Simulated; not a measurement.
# SeMg, PBE: a self-consistent calculation at fixed positions

Program: an electronic-structure code (development build), plane waves with its own PAW datasets. The cell is a known structure type with other elements put in, at an estimated volume. It was generated, and needn't be a real material.

## Input

Lengths are in Å, energies in eV and positions fractional. Keys for the starting density, mixing and convergence are left out.

```yaml
crystal:
  lattice:
    - [0.0, 2.679558, 2.679558]
    - [2.679558, 0.0, 2.679558]
    - [2.679558, 2.679558, 0.0]
  atoms:
    - { symbol: Se, position: [0.5, 0.5, 0.5] }
    - { symbol: Mg, position: [0.0, 0.0, 0.0] }
kpoints:
  mp_grid: { grid: [6, 6, 6], shift: [0.0, 0.0, 0.0] }
magnetization:
  spin_polarized: false
scf:
  occupations: { method: fermi_dirac, width: 0.1496 }
  lower_state_search: "off"
hamiltonian:
  pseudopotentials: { kind: paw }
  xc: pbe
basis:
  ecutwfc: 420
```

## Result

- Free energy: -7395.3012 eV per cell, -3697.6506 eV per atom (its zero depends on the PAW datasets)
- Energy extrapolated to zero smearing: -7395.3011 eV per cell
- Valence electrons: 26
- k-points at the start of the run: 16
- Spin: not polarised

Electrons near each atom are the smooth valence density's integral over a sphere (radii in Å: Se 1.40, Mg 1.40). The spheres may overlap, only waves up to 11 Å⁻¹ are summed, and the values aren't ionic charges.

| Atom | Electrons |
|---|---|
| Se 1 | 15.30 |
| Mg 2 | 9.05 |

Long-wave Fourier components of the smooth valence density, as its integral over the cell times exp(-iG·r), in electrons:

| h k l | d, Å | Re | Im |
|---|---|---|---|
| 1 1 1 | 3.094 | -4.03 | 0.00 |
| 0 0 1 | 3.094 | -4.03 | 0.00 |
| 0 1 0 | 3.094 | -4.03 | 0.00 |
| 1 0 0 | 3.094 | -4.03 | 0.00 |
| 0 1 1 | 2.680 | 16.8 | 0.00 |
| 1 0 1 | 2.680 | 16.8 | 0.00 |
| 1 1 0 | 2.680 | 16.8 | 0.00 |
| 1 1 2 | 1.895 | 12.9 | 0.00 |
| 1 2 1 | 1.895 | 12.9 | 0.00 |
| 1 -1 0 | 1.895 | 12.9 | 0.00 |
| 2 1 1 | 1.895 | 12.9 | 0.00 |
| 0 1 -1 | 1.895 | 12.9 | 0.00 |
| 1 0 -1 | 1.895 | 12.9 | 0.00 |
| 1 2 0 | 1.616 | -1.18 | 0.00 |

This state isn't known to be the ground state.
